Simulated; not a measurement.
# RhLu, PBE: a self-consistent calculation at fixed positions

Program: an electronic-structure code (development build), plane waves with its own PAW datasets. The cell is a known structure type with other elements put in, at an estimated volume. It was generated, and needn't be a real material.

## Input

Lengths are in Å, energies in eV and positions fractional. Keys for the starting density, mixing and convergence are left out.

```yaml
crystal:
  lattice:
    - [3.333806, 0.0, 0.0]
    - [0.0, 3.333806, 0.0]
    - [0.0, 0.0, 3.333806]
  atoms:
    - { symbol: Rh, position: [0.0, 0.0, 0.0] }
    - { symbol: Lu, position: [0.5, 0.5, 0.5] }
kpoints:
  mp_grid: { grid: [5, 5, 5], shift: [0.0, 0.0, 0.0] }
magnetization:
  spin_polarized: false
scf:
  occupations: { method: fermi_dirac }
  lower_state_search: "off"
hamiltonian:
  pseudopotentials: { kind: paw }
  xc: pbe
basis:
  ecutwfc: 420
```

## Result

- Free energy: -21137.2941 eV per cell, -10568.6470 eV per atom (its zero depends on the PAW datasets)
- Energy extrapolated to zero smearing: -21137.2924 eV per cell
- Valence electrons: 42
- k-points at the start of the run: 10
- Spin: not polarised

Electrons near each atom are the smooth valence density's integral over a sphere (radii in Å: Rh 1.40, Lu 1.40). The spheres may overlap, only waves up to 11 Å⁻¹ are summed, and the values aren't ionic charges.

| Atom | Electrons |
|---|---|
| Rh 1 | 16.31 |
| Lu 2 | 23.07 |

Long-wave Fourier components of the smooth valence density, as its integral over the cell times exp(-iG·r), in electrons:

| h k l | d, Å | Re | Im |
|---|---|---|---|
| 0 0 1 | 3.334 | -6.55 | 0.00 |
| 0 1 0 | 3.334 | -6.55 | 0.00 |
| 1 0 0 | 3.334 | -6.55 | 0.00 |
| 0 1 1 | 2.357 | 22.9 | 0.00 |
| 0 1 -1 | 2.357 | 22.9 | 0.00 |
| 1 0 1 | 2.357 | 22.9 | 0.00 |
| 1 0 -1 | 2.357 | 22.9 | 0.00 |
| 1 1 0 | 2.357 | 22.9 | 0.00 |
| 1 -1 0 | 2.357 | 22.9 | 0.00 |
| 1 1 1 | 1.925 | -5.87 | 0.00 |
| 1 1 -1 | 1.925 | -5.87 | 0.00 |
| 1 -1 1 | 1.925 | -5.87 | 0.00 |
| 1 -1 -1 | 1.925 | -5.87 | 0.00 |
| 0 0 2 | 1.667 | 14.8 | 0.00 |

This state isn't known to be the ground state.
